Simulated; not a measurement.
# RbCd, r2SCAN0: a self-consistent calculation at fixed positions

Program: an electronic-structure code (development build), plane waves with its own PAW datasets. The cell is a known structure type with other elements put in, at an estimated volume. It was generated, and needn't be a real material.

## Input

Lengths are in Å, energies in eV and positions fractional. Keys for the starting density, mixing and convergence are left out.

```yaml
crystal:
  lattice:
    - [4.218382, 0.0, 0.0]
    - [0.0, 4.218382, 0.0]
    - [0.0, 0.0, 4.218382]
  atoms:
    - { symbol: Rb, position: [0.0, 0.0, 0.0] }
    - { symbol: Cd, position: [0.5, 0.5, 0.5] }
kpoints:
  mp_grid: { grid: [3, 3, 3], shift: [0, 0, 0] }
magnetization:
  spin_polarized: false
scf:
  occupations: { method: fermi_dirac }
hamiltonian:
  pseudopotentials: { kind: paw }
  xc: r2scan0
basis:
  ecutwfc: 500
```

## Result

The hybrid ran on the mesh above. Its free energy and density were then corrected to a 4×4×4 mesh, by adding the change that an r2SCAN run showed between the two meshes.

- Free energy: -11545.1392 eV per cell, -5772.5696 eV per atom (its zero depends on the PAW datasets)
- Valence electrons: 29
- k-points at the start of the run: 4
- Spin: not polarised

Electrons near each atom are the smooth valence density's integral over a sphere (radii in Å: Rb 1.40, Cd 1.40). The spheres may overlap, only waves up to 11 Å⁻¹ are summed, and the values aren't ionic charges.

| Atom | Electrons |
|---|---|
| Rb 1 | 7.47 |
| Cd 2 | 18.67 |

Long-wave Fourier components of the smooth valence density, as its integral over the cell times exp(-iG·r), in electrons:

| h k l | d, Å | Re | Im |
|---|---|---|---|
| 0 0 1 | 4.218 | -10.4 | 0.00 |
| 0 1 0 | 4.218 | -10.4 | 0.00 |
| 1 0 0 | 4.218 | -10.4 | 0.00 |
| 0 1 1 | 2.983 | 17.5 | 0.00 |
| 0 1 -1 | 2.983 | 17.5 | 0.00 |
| 1 0 1 | 2.983 | 17.5 | 0.00 |
| 1 0 -1 | 2.983 | 17.5 | 0.00 |
| 1 1 0 | 2.983 | 17.5 | 0.00 |
| 1 -1 0 | 2.983 | 17.5 | 0.00 |
| 1 1 1 | 2.436 | -8.41 | 0.00 |
| 1 1 -1 | 2.436 | -8.41 | 0.00 |
| 1 -1 1 | 2.436 | -8.41 | 0.00 |
| 1 -1 -1 | 2.436 | -8.41 | 0.00 |
| 0 0 2 | 2.109 | 12.0 | 0.00 |

This state isn't known to be the ground state.
